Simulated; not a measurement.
# Ge4N6, r2SCAN: a self-consistent calculation at fixed positions

Program: an electronic-structure code (development build), plane waves with its own PAW datasets. The cell is a known structure type with other elements put in, then strained and with its atoms displaced. It was generated, and needn't be a real material.

## Input

Lengths are in Å, energies in eV and positions fractional. Keys for the starting density, mixing and convergence are left out.

```yaml
crystal:
  lattice:
    - [4.576701, 2.897687, 0.003706]
    - [4.658428, -3.030308, -0.03543]
    - [0.017381, -0.034795, -5.13229]
  atoms:
    - { symbol: Ge, position: [0.318006, 0.02875, 0.636001] }
    - { symbol: Ge, position: [0.66605, 0.969991, 0.147441] }
    - { symbol: Ge, position: [0.975134, 0.678786, 0.619455] }
    - { symbol: Ge, position: [0.037865, 0.332365, 0.122477] }
    - { symbol: "N", position: [0.349108, 0.058163, 0.283895] }
    - { symbol: "N", position: [0.656791, 0.967355, 0.782987] }
    - { symbol: "N", position: [0.954876, 0.635463, 0.283862] }
    - { symbol: "N", position: [0.039626, 0.32034, 0.795811] }
    - { symbol: "N", position: [0.275977, 0.711008, 0.765158] }
    - { symbol: "N", position: [0.692265, 0.308767, 0.277751] }
kpoints:
  mp_grid: { grid: [4, 4, 4], shift: [0.5, 0.0, 0.0] }
magnetization:
  spin_polarized: false
scf:
  occupations: { method: fermi_dirac, width: 0.0172 }
  lower_state_search: "off"
hamiltonian:
  pseudopotentials: { kind: paw }
  xc: r2scan
basis:
  ecutwfc: 500
```

## Result

- Free energy: -19513.7708 eV per cell, -1951.3771 eV per atom (its zero depends on the PAW datasets)
- Energy extrapolated to zero smearing: -19513.7645 eV per cell
- Valence electrons: 86
- k-points at the start of the run: 32
- Spin: not polarised

Electrons near each atom are the smooth valence density's integral over a sphere (radii in Å: Ge 1.40, N 1.02). The spheres may overlap, only waves up to 11 Å⁻¹ are summed, and the values aren't ionic charges.

| Atom | Electrons |
|---|---|
| Ge 1 | 13.99 |
| Ge 2 | 13.99 |
| Ge 3 | 13.91 |
| Ge 4 | 14.40 |
| N 5 | 5.20 |
| N 6 | 4.97 |
| N 7 | 5.18 |
| N 8 | 5.13 |
| N 9 | 4.68 |
| N 10 | 4.48 |

Long-wave Fourier components of the smooth valence density, as its integral over the cell times exp(-iG·r), in electrons:

| h k l | d, Å | Re | Im |
|---|---|---|---|
| 0 0 1 | 5.132 | -0.84 | -0.65 |
| 0 1 0 | 5.052 | 13.1 | -0.70 |
| 1 0 0 | 4.925 | 13.3 | -1.50 |
| 1 1 0 | 4.616 | -32.6 | 0.30 |
| 0 1 1 | 3.627 | -13.5 | -9.58 |
| 0 1 -1 | 3.574 | 12.0 | -12.6 |
| 1 0 -1 | 3.567 | -14.4 | 6.76 |
| 1 0 1 | 3.540 | 14.3 | 10.1 |
| 1 1 1 | 3.443 | 0.24 | 1.64 |
| 1 1 -1 | 3.421 | -2.54 | -4.84 |
| 1 -1 0 | 2.963 | -20.7 | -1.01 |
| 1 2 0 | 2.763 | -29.7 | 0.92 |
| 2 1 0 | 2.700 | -28.6 | -0.32 |
| 1 -1 -1 | 2.581 | -10.4 | 25.5 |

This state isn't known to be the ground state.
